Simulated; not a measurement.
# TmSi2Ru2, r2SCAN: a self-consistent calculation at fixed positions

Program: an electronic-structure code (development build), plane waves with its own PAW datasets. The cell matches entry 1538177 of the Crystallography Open Database, at 1.040 times its volume per atom.

## Input

Lengths are in Å, energies in eV and positions fractional. Keys for the starting density, mixing and convergence are left out.

```yaml
crystal:
  lattice:
    - [-2.09834946, 2.09834946, 4.79631417]
    - [2.09834946, -2.09834946, 4.79631417]
    - [2.09834946, 2.09834946, -4.79631417]
  atoms:
    - { symbol: Tm, position: [0.0, 0.0, 0.0], spin: 2.0 }
    - { symbol: Si, position: [0.375, 0.375, 0.0] }
    - { symbol: Si, position: [0.625, 0.625, 0.0] }
    - { symbol: Ru, position: [0.75, 0.25, 0.5], spin: 2.0 }
    - { symbol: Ru, position: [0.25, 0.75, 0.5], spin: 2.0 }
kpoints:
  mp_grid: { grid: [5, 5, 6], shift: [0.5, 0.5, 0.0] }
magnetization:
  spin_polarized: true
scf:
  occupations: { method: fermi_dirac }
hamiltonian:
  pseudopotentials: { kind: paw }
  xc: r2scan
basis:
  ecutwfc: 500
```

## Result

- Free energy: -25986.8933 eV per cell, -5197.3787 eV per atom (its zero depends on the PAW datasets)
- Energy extrapolated to zero smearing: -25986.8221 eV per cell
- Valence electrons: 63
- k-points at the start of the run: 76 (the crystal's symmetry wasn't imposed)
- Spin: collinear
- Total spin moment of the cell: about 1.7 μB

Electrons near each atom are the smooth valence density's integral over a sphere (radii in Å: Tm 1.40, Si 1.40, Ru 1.40). The spheres may overlap, only waves up to 11 Å⁻¹ are summed, and the values aren't ionic charges. The spin moments are the program's own, from other spheres that don't overlap.

| Atom | Electrons | Spin moment, μB |
|---|---|---|
| Tm 1 | 20.73 | 1.68 |
| Si 2 | 3.91 | 0.00 |
| Si 3 | 3.91 | 0.00 |
| Ru 4 | 15.40 | 0.02 |
| Ru 5 | 15.40 | 0.02 |

Long-wave Fourier components of the smooth valence density, as its integral over the cell times exp(-iG·r), in electrons:

| h k l | d, Å | Re | Im |
|---|---|---|---|
| 1 1 -1 | 4.796 | -6.92 | 0.00 |
| 0 1 0 | 3.845 | 15.1 | 0.00 |
| 0 1 -1 | 3.845 | 15.1 | 0.00 |
| 1 0 0 | 3.845 | 15.1 | 0.00 |
| 1 0 -1 | 3.845 | 15.1 | 0.00 |
| 0 0 1 | 2.967 | -1.52 | 0.00 |
| 1 -1 0 | 2.967 | -1.52 | 0.00 |
| 1 2 -2 | 2.543 | 14.9 | 0.00 |
| 1 2 -1 | 2.543 | 14.9 | 0.00 |
| 2 1 -2 | 2.543 | 14.9 | 0.00 |
| 2 1 -1 | 2.543 | 14.9 | 0.00 |
| 0 2 -1 | 2.524 | 30.1 | 0.00 |
| 1 1 0 | 2.524 | 30.1 | 0.00 |
| 1 1 -2 | 2.524 | 30.1 | 0.00 |

This state isn't known to be the ground state. An open f shell has many self-consistent states, and a run often ends in a higher one.
